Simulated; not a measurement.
# O2Pa, PBE: a self-consistent calculation at fixed positions

Program: an electronic-structure code (development build), plane waves with its own PAW datasets. The cell is a crystal's, with a point defect. It was generated, and needn't be a real material.

## Input

Lengths are in Å, energies in eV and positions fractional. Keys for the starting density, mixing and convergence are left out.

```yaml
crystal:
  lattice:
    - [-0.020489, 2.852123, 2.852217]
    - [2.794895, 0.055095, 2.776633]
    - [2.759242, 2.740887, 0.090748]
  atoms:
    - { symbol: O, position: [0.97417, 0.913261, 0.041587] }
    - { symbol: Pa, position: [0.354824, 0.219583, 0.179659] }
    - { symbol: O, position: [0.747465, 0.79947, 0.746039] }
kpoints:
  mp_grid: { grid: [6, 6, 6], shift: [0.0, 0.0, 0.0] }
magnetization:
  spin_polarized: false
scf:
  occupations: { method: fermi_dirac }
  lower_state_search: "off"
hamiltonian:
  pseudopotentials: { kind: paw }
  xc: pbe
basis:
  ecutwfc: 420
```

## Result

- Free energy: -14784.9540 eV per cell, -4928.3180 eV per atom (its zero depends on the PAW datasets)
- Energy extrapolated to zero smearing: -14784.9022 eV per cell
- Valence electrons: 25
- k-points at the start of the run: 112
- Spin: not polarised

Electrons near each atom are the smooth valence density's integral over a sphere (radii in Å: O 0.95, Pa 1.40). The spheres may overlap, only waves up to 11 Å⁻¹ are summed, and the values aren't ionic charges.

| Atom | Electrons |
|---|---|
| O 1 | 5.78 |
| Pa 2 | 9.76 |
| O 3 | 5.57 |

Long-wave Fourier components of the smooth valence density, as the integral over the cell of the density times exp(-iG·r), in electrons:

| h k l | d, Å | Re | Im |
|---|---|---|---|
| 1 0 0 | 3.284 | 1.20 | 1.23 |
| 1 1 1 | 3.252 | 3.12 | 2.87 |
| 0 1 0 | 3.166 | 6.39 | 1.83 |
| 0 0 1 | 3.112 | 6.48 | -1.13 |
| 0 1 1 | 2.787 | -3.29 | -0.07 |
| 1 1 0 | 2.765 | -4.43 | 5.80 |
| 1 0 1 | 2.765 | -3.97 | 0.27 |
| 2 1 1 | 2.017 | 6.86 | -0.11 |
| 1 -1 0 | 1.983 | 6.60 | -1.36 |
| 1 2 1 | 1.969 | 5.65 | 1.16 |
| 1 0 -1 | 1.957 | 6.29 | -0.17 |
| 1 1 2 | 1.943 | 7.08 | 0.45 |
| 0 1 -1 | 1.899 | 5.92 | 0.78 |
| 2 0 1 | 1.705 | 3.09 | -1.56 |

This state isn't known to be the ground state.
